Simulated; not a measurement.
# CaInB2F6, a composed functional: a self-consistent calculation at fixed positions

Program: an electronic-structure code (development build), plane waves with its own PAW datasets. The cell is a known structure type with other elements put in, at an estimated volume, with no exact symmetry. It was generated, and needn't be a real material.

## Input

Lengths are in Å, energies in eV and positions fractional. Keys for the starting density, mixing and convergence are left out.

```yaml
crystal:
  lattice:
    - [2.57340324, 4.50856439, -0.02082528]
    - [-2.4985906, 4.46537048, 0.06910503]
    - [-2.62275147, 1.50480965, 5.71920027]
  atoms:
    - { symbol: Ca, position: [0.968062, 0.026678, 0.947473] }
    - { symbol: In, position: [0.543317, 0.97615, 0.506692] }
    - { symbol: B, position: [0.24251, 0.516609, 0.714302] }
    - { symbol: B, position: [0.75146, 0.507757, 0.269835] }
    - { symbol: F, position: [0.50912, 0.255705, 0.701947] }
    - { symbol: F, position: [0.291836, 0.80153, 0.7119] }
    - { symbol: F, position: [0.94905, 0.50913, 0.74515] }
    - { symbol: F, position: [0.519431, 0.811202, 0.257631] }
    - { symbol: F, position: [0.693635, 0.253205, 0.273901] }
    - { symbol: F, position: [0.070392, 0.45986, 0.299668] }
kpoints:
  mp_grid: { grid: [4, 5, 3], shift: [0.5, 0.5, 0.5] }
magnetization:
  spin_polarized: false
scf:
  occupations: { method: fermi_dirac }
  lower_state_search: "off"
hamiltonian:
  pseudopotentials: { kind: paw }
  xc:
    exchange: { pbe: { weight: 1.0, kappa: 0.468, mu: 0.2332 } }
    correlation: { pbe: { weight: 1.0, beta: 0.038 } }
basis:
  ecutwfc: 420
```

## Result

- Free energy: -12592.2633 eV per cell, -1259.2263 eV per atom (its zero depends on the PAW datasets)
- Energy extrapolated to zero smearing: -12592.1447 eV per cell
- Valence electrons: 71
- k-points at the start of the run: 30
- Spin: not polarised

Electrons near each atom are the smooth valence density's integral over a sphere (radii in Å: Ca 1.40, In 1.40, B 1.15, F 0.96). The spheres may overlap, only waves up to 11 Å⁻¹ are summed, and the values aren't ionic charges.

| Atom | Electrons |
|---|---|
| Ca 1 | 8.47 |
| In 2 | 11.84 |
| B 3 | 4.07 |
| B 4 | 4.51 |
| F 5 | 6.87 |
| F 6 | 6.76 |
| F 7 | 6.81 |
| F 8 | 6.87 |
| F 9 | 6.80 |
| F 10 | 6.75 |

Long-wave Fourier components of the smooth valence density, as its integral over the cell times exp(-iG·r), in electrons:

| h k l | d, Å | Re | Im |
|---|---|---|---|
| 0 0 1 | 5.663 | -10.8 | 2.97 |
| 1 1 0 | 4.326 | -5.99 | 0.42 |
| 0 1 1 | 4.280 | -2.70 | 0.64 |
| 1 0 0 | 4.275 | -6.68 | 4.16 |
| 1 1 1 | 3.986 | 8.80 | 2.11 |
| 1 0 -1 | 3.981 | 5.83 | -2.99 |
| 0 1 0 | 3.838 | 4.19 | -1.27 |
| 0 1 2 | 3.106 | 22.8 | 0.92 |
| 1 1 -1 | 3.067 | 18.1 | -6.15 |
| 1 0 1 | 3.033 | 21.7 | 2.92 |
| 0 0 2 | 2.832 | -18.8 | 1.91 |
| 1 0 -2 | 2.734 | 4.05 | -6.86 |
| 1 1 2 | 2.724 | 1.25 | 2.91 |
| 0 1 -1 | 2.639 | 0.87 | -1.81 |

This state isn't known to be the ground state.
